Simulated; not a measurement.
# O6I2, r2SCANh: a self-consistent calculation at fixed positions

Program: an electronic-structure code (development build), plane waves with its own PAW datasets. The cell is a known structure type with other elements put in, then strained and with its atoms displaced. It was generated, and needn't be a real material.

## Input

Lengths are in Å, energies in eV and positions fractional. Keys for the starting density, mixing and convergence are left out.

```yaml
crystal:
  lattice:
    - [2.463122, -4.608207, 0.050262]
    - [-0.035558, 2.993889, -4.261441]
    - [3.059308, 4.610176, -0.003204]
  atoms:
    - { symbol: O, position: [0.927478, 0.760905, 0.757233] }
    - { symbol: O, position: [0.277024, 0.398894, 0.776616] }
    - { symbol: O, position: [0.591093, 0.124159, 0.700735] }
    - { symbol: O, position: [0.117835, 0.243365, 0.24509] }
    - { symbol: O, position: [0.707199, 0.579481, 0.261955] }
    - { symbol: O, position: [0.398251, 0.839346, 0.277018] }
    - { symbol: I, position: [0.996507, 0.992448, 0.950687] }
    - { symbol: I, position: [0.551457, 0.53151, 0.470793] }
kpoints:
  mp_grid: { grid: [3, 3, 2], shift: [0, 0, 0] }
magnetization:
  spin_polarized: false
scf:
  occupations: { method: fermi_dirac }
hamiltonian:
  pseudopotentials: { kind: paw }
  xc: r2scanh
basis:
  ecutwfc: 500
```

## Result

The hybrid ran on the mesh above. Its free energy and density were then corrected to a 4×4×4 mesh, by adding the change that an r2SCAN run showed between the two meshes.

- Free energy: -18446.9606 eV per cell, -2305.8701 eV per atom (its zero depends on the PAW datasets)
- Valence electrons: 70
- k-points at the start of the run: 10
- Spin: not polarised

Electrons near each atom are the smooth valence density's integral over a sphere (radii in Å: O 0.95, I 1.40). The spheres may overlap, only waves up to 11 Å⁻¹ are summed, and the values aren't ionic charges.

| Atom | Electrons |
|---|---|
| O 1 | 5.86 |
| O 2 | 5.62 |
| O 3 | 5.65 |
| O 4 | 5.58 |
| O 5 | 6.12 |
| O 6 | 5.78 |
| I 7 | 15.44 |
| I 8 | 16.78 |

Long-wave Fourier components of the smooth valence density, as its integral over the cell times exp(-iG·r), in electrons:

| h k l | d, Å | Re | Im |
|---|---|---|---|
| 0 0 1 | 4.638 | -2.01 | 1.10 |
| 1 -1 -1 | 4.316 | -0.91 | 1.63 |
| 1 0 0 | 4.260 | -1.64 | 2.42 |
| 0 1 0 | 4.242 | -1.47 | 3.02 |
| 1 -1 0 | 3.810 | 26.4 | -1.82 |
| 1 0 -1 | 3.754 | 24.4 | -11.4 |
| 0 1 1 | 3.753 | 23.0 | 4.90 |
| 1 -1 -2 | 2.759 | 12.4 | -12.0 |
| 1 0 1 | 2.750 | 18.3 | 1.56 |
| 0 1 -1 | 2.741 | 13.1 | -7.05 |
| 2 -1 -1 | 2.612 | 2.42 | -7.68 |
| 1 -2 -1 | 2.603 | 2.83 | -2.01 |
| 1 1 0 | 2.561 | 8.68 | -3.40 |
| 1 -1 1 | 2.377 | 4.59 | 1.58 |

This state isn't known to be the ground state.
